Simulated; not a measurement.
# O3PbTi, B3LYP: a self-consistent calculation at fixed positions

Program: an electronic-structure code (development build), plane waves with its own PAW datasets. The cell is strained, with displaced atoms. It was generated, and needn't be a real material.

## Input

Lengths are in Å, energies in eV and positions fractional. Keys for the starting density, mixing and convergence are left out.

```yaml
crystal:
  lattice:
    - [3.95328965, 0.00251764, -0.01950238]
    - [0.00251764, 3.92278751, -0.00491264]
    - [-0.02065587, -0.00520321, 4.1425839]
  atoms:
    - { symbol: O, position: [0.50496345, 0.01040599, 0.61996283] }
    - { symbol: O, position: [0.00819766, 0.49575379, 0.61506457] }
    - { symbol: O, position: [0.48754886, 0.49391666, 0.1184039] }
    - { symbol: Pb, position: [0.99231352, 0.00131954, 0.99967863] }
    - { symbol: Ti, position: [0.49834411, 0.4902167, 0.53712448], spin: 1.0 }
kpoints:
  mp_grid: { grid: [3, 3, 3], shift: [0, 0, 0] }
magnetization:
  spin_polarized: true
scf:
  occupations: { method: cold, width: 0.1023 }
hamiltonian:
  pseudopotentials: { kind: paw }
  xc: b3lyp
basis:
  ecutwfc: 420
```

## Result

The hybrid ran on the mesh above. Its free energy and density were then corrected to a 5×5×4 mesh, by adding the change that a BLYP run showed between the two meshes.

- Free energy: -16139.3463 eV per cell, -3227.8693 eV per atom (its zero depends on the PAW datasets)
- Valence electrons: 44
- k-points at the start of the run: 14
- Spin: collinear, with every site's spin moment under 0.01 μB

Electrons near each atom are the smooth valence density's integral over a sphere (radii in Å: O 0.95, Pb 1.40, Ti 1.40). The spheres may overlap, only waves up to 11 Å⁻¹ are summed, and the values aren't ionic charges.

| Atom | Electrons |
|---|---|
| O 1 | 5.76 |
| O 2 | 5.75 |
| O 3 | 5.76 |
| Pb 4 | 11.81 |
| Ti 5 | 12.01 |

Long-wave Fourier components of the smooth valence density, as the integral over the cell of the density times exp(-iG·r), in electrons:

| h k l | d, Å | Re | Im |
|---|---|---|---|
| 0 0 1 | 4.142 | -2.80 | 5.49 |
| 1 0 0 | 3.953 | -4.32 | -0.16 |
| 0 1 0 | 3.923 | -4.32 | -1.28 |
| 1 0 -1 | 2.874 | 10.7 | -1.06 |
| 0 1 -1 | 2.852 | 10.3 | -0.95 |
| 1 0 1 | 2.846 | 10.3 | 1.51 |
| 0 1 1 | 2.845 | 10.9 | 2.03 |
| 1 1 0 | 2.786 | 9.22 | 1.81 |
| 1 -1 0 | 2.783 | 9.23 | 0.40 |
| 1 1 -1 | 2.321 | 8.20 | 5.96 |
| 1 -1 -1 | 2.316 | 8.00 | 6.74 |
| 1 -1 1 | 2.304 | 8.07 | -5.56 |
| 1 1 1 | 2.303 | 7.86 | -6.31 |
| 0 0 2 | 2.071 | 9.82 | -11.8 |

This state isn't known to be the ground state. A hybrid can settle in a wrong state on a partly filled d or f shell, so these values are doubtful.
